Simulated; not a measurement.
# Ge4Ga4O2, BLYP: a self-consistent calculation at fixed positions

Program: an electronic-structure code (development build), plane waves with its own PAW datasets. The cell is a known structure type with other elements put in, then strained and with its atoms displaced. It was generated, and needn't be a real material.

## Input

Lengths are in Å, energies in eV and positions fractional. Keys for the starting density, mixing and convergence are left out.

```yaml
crystal:
  lattice:
    - [5.065094, 3.156582, -0.129001]
    - [5.17871, -3.340614, 0.192658]
    - [-0.034879, 0.285477, -5.382477]
  atoms:
    - { symbol: Ge, position: [0.319154, 0.031169, 0.665034] }
    - { symbol: Ge, position: [0.680504, 0.971017, 0.167845] }
    - { symbol: Ge, position: [0.969397, 0.672232, 0.657467] }
    - { symbol: Ge, position: [0.02301, 0.320508, 0.15586] }
    - { symbol: Ga, position: [0.344744, 0.068791, 0.327756] }
    - { symbol: Ga, position: [0.653881, 0.937762, 0.807421] }
    - { symbol: Ga, position: [0.9301, 0.657647, 0.314554] }
    - { symbol: Ga, position: [0.071419, 0.33676, 0.822421] }
    - { symbol: O, position: [0.256375, 0.732924, 0.764466] }
    - { symbol: O, position: [0.7469, 0.252813, 0.269363] }
kpoints:
  mp_grid: { grid: [4, 3, 4], shift: [0.0, 0.0, 0.0] }
magnetization:
  spin_polarized: false
scf:
  occupations: { method: fermi_dirac }
  lower_state_search: "off"
hamiltonian:
  pseudopotentials: { kind: paw }
  xc: blyp
basis:
  ecutwfc: 420
```

## Result

- Free energy: -33504.9994 eV per cell, -3350.4999 eV per atom (its zero depends on the PAW datasets)
- Energy extrapolated to zero smearing: -33504.9411 eV per cell
- Valence electrons: 120
- k-points at the start of the run: 26
- Spin: not polarised

Electrons near each atom are the smooth valence density's integral over a sphere (radii in Å: Ge 1.40, Ga 1.40, O 0.95). The spheres may overlap, only waves up to 11 Å⁻¹ are summed, and the values aren't ionic charges.

| Atom | Electrons |
|---|---|
| Ge 1 | 14.60 |
| Ge 2 | 14.32 |
| Ge 3 | 14.40 |
| Ge 4 | 14.51 |
| Ga 5 | 13.58 |
| Ga 6 | 13.50 |
| Ga 7 | 13.50 |
| Ga 8 | 13.73 |
| O 9 | 5.50 |
| O 10 | 5.57 |

Long-wave Fourier components of the smooth valence density, as its integral over the cell times exp(-iG·r), in electrons:

| h k l | d, Å | Re | Im |
|---|---|---|---|
| 0 1 0 | 5.556 | 21.1 | -1.07 |
| 1 0 0 | 5.385 | 21.0 | 0.38 |
| 0 0 1 | 5.362 | -1.08 | 0.36 |
| 1 1 0 | 5.119 | -55.3 | -0.15 |
| 0 1 -1 | 4.051 | 13.7 | -11.8 |
| 1 0 1 | 3.960 | 18.3 | 9.54 |
| 1 1 -1 | 3.721 | 0.67 | -0.18 |
| 0 1 1 | 3.690 | -15.3 | -11.2 |
| 1 1 1 | 3.684 | 1.55 | -1.64 |
| 1 0 -1 | 3.657 | -15.2 | 10.6 |
| 1 -1 0 | 3.234 | -25.6 | 0.36 |
| 1 2 0 | 3.062 | -42.7 | 0.18 |
| 2 1 0 | 2.976 | -41.0 | -1.12 |
| 1 -1 1 | 2.903 | -1.60 | 34.2 |

This state isn't known to be the ground state.
